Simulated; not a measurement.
# Li2Mn4O8, PBE: a self-consistent calculation at fixed positions

Program: an electronic-structure code (development build), plane waves with its own PAW datasets. The cell matches entry 1514021 of the Crystallography Open Database, at 0.966 times its volume per atom.

## Input

Lengths are in Å, energies in eV and positions fractional. Keys for the starting density, mixing and convergence are left out.

```yaml
crystal:
  lattice:
    - [0.0, 4.07566552, 4.07566552]
    - [4.07566552, 0.0, 4.07566552]
    - [4.07566552, 4.07566552, 0.0]
  atoms:
    - { symbol: Li, position: [0.125, 0.125, 0.125] }
    - { symbol: Li, position: [0.875, 0.875, 0.875] }
    - { symbol: Mn, position: [0.5, 0.5, 0.5] }
    - { symbol: Mn, position: [0.0, 0.5, 0.5] }
    - { symbol: Mn, position: [0.5, 0.5, 0.0] }
    - { symbol: Mn, position: [0.5, 0.0, 0.5] }
    - { symbol: O, position: [0.26341, 0.26341, 0.26341] }
    - { symbol: O, position: [0.29023, 0.73659, 0.73659] }
    - { symbol: O, position: [0.26341, 0.26341, 0.70977] }
    - { symbol: O, position: [0.73659, 0.29023, 0.73659] }
    - { symbol: O, position: [0.70977, 0.26341, 0.26341] }
    - { symbol: O, position: [0.73659, 0.73659, 0.73659] }
    - { symbol: O, position: [0.26341, 0.70977, 0.26341] }
    - { symbol: O, position: [0.73659, 0.73659, 0.29023] }
kpoints:
  mp_grid: { grid: [4, 4, 4], shift: [0.0, 0.0, 0.0] }
magnetization:
  spin_polarized: true
scf:
  occupations: { method: fermi_dirac }
hamiltonian:
  pseudopotentials: { kind: paw }
  xc: pbe
basis:
  ecutwfc: 420
```

## Result

- Free energy: -20550.6582 eV per cell, -1467.9042 eV per atom (its zero depends on the PAW datasets)
- Energy extrapolated to zero smearing: -20550.5835 eV per cell
- Valence electrons: 114
- k-points at the start of the run: 8
- Spin: collinear
- Total spin moment of the cell: about 10.0 μB

Electrons near each atom are the smooth valence density's integral over a sphere (radii in Å: Li 1.40, Mn 1.40, O 0.95). The spheres may overlap, only waves up to 11 Å⁻¹ are summed, and the values aren't ionic charges. The spin moments are the program's own, from other spheres that don't overlap.

| Atom | Electrons | Spin moment, μB |
|---|---|---|
| Li 1 | 3.62 | 0.01 |
| Li 2 | 3.62 | 0.01 |
| Mn 3 | 15.66 | 2.11 |
| Mn 4 | 15.66 | 2.11 |
| Mn 5 | 15.66 | 2.11 |
| Mn 6 | 15.66 | 2.11 |
| O 7 | 5.73 | 0.03 |
| O 8 | 5.73 | 0.03 |
| O 9 | 5.73 | 0.03 |
| O 10 | 5.73 | 0.03 |
| O 11 | 5.73 | 0.03 |
| O 12 | 5.73 | 0.03 |
| O 13 | 5.73 | 0.03 |
| O 14 | 5.73 | 0.03 |

Long-wave Fourier components of the smooth valence density, as its integral over the cell times exp(-iG·r), in electrons:

| h k l | d, Å | Re | Im |
|---|---|---|---|
| 0 0 1 | 4.706 | -27.1 | 0.00 |
| 0 1 0 | 4.706 | -27.1 | 0.00 |
| 1 0 0 | 4.706 | -27.1 | 0.00 |
| 1 1 1 | 4.706 | 27.1 | 0.00 |
| 0 1 -1 | 2.882 | 4.65 | 0.00 |
| 1 0 -1 | 2.882 | 4.65 | 0.00 |
| 1 1 2 | 2.882 | -4.65 | 0.00 |
| 1 2 1 | 2.882 | -4.65 | 0.00 |
| 1 -1 0 | 2.882 | 4.65 | 0.00 |
| 2 1 1 | 2.882 | -4.65 | 0.00 |
| 0 1 2 | 2.458 | -19.0 | 0.00 |
| 0 2 1 | 2.458 | -19.0 | 0.00 |
| 1 0 2 | 2.458 | -19.0 | 0.00 |
| 1 1 -1 | 2.458 | 19.0 | 0.00 |

This state isn't known to be the ground state.
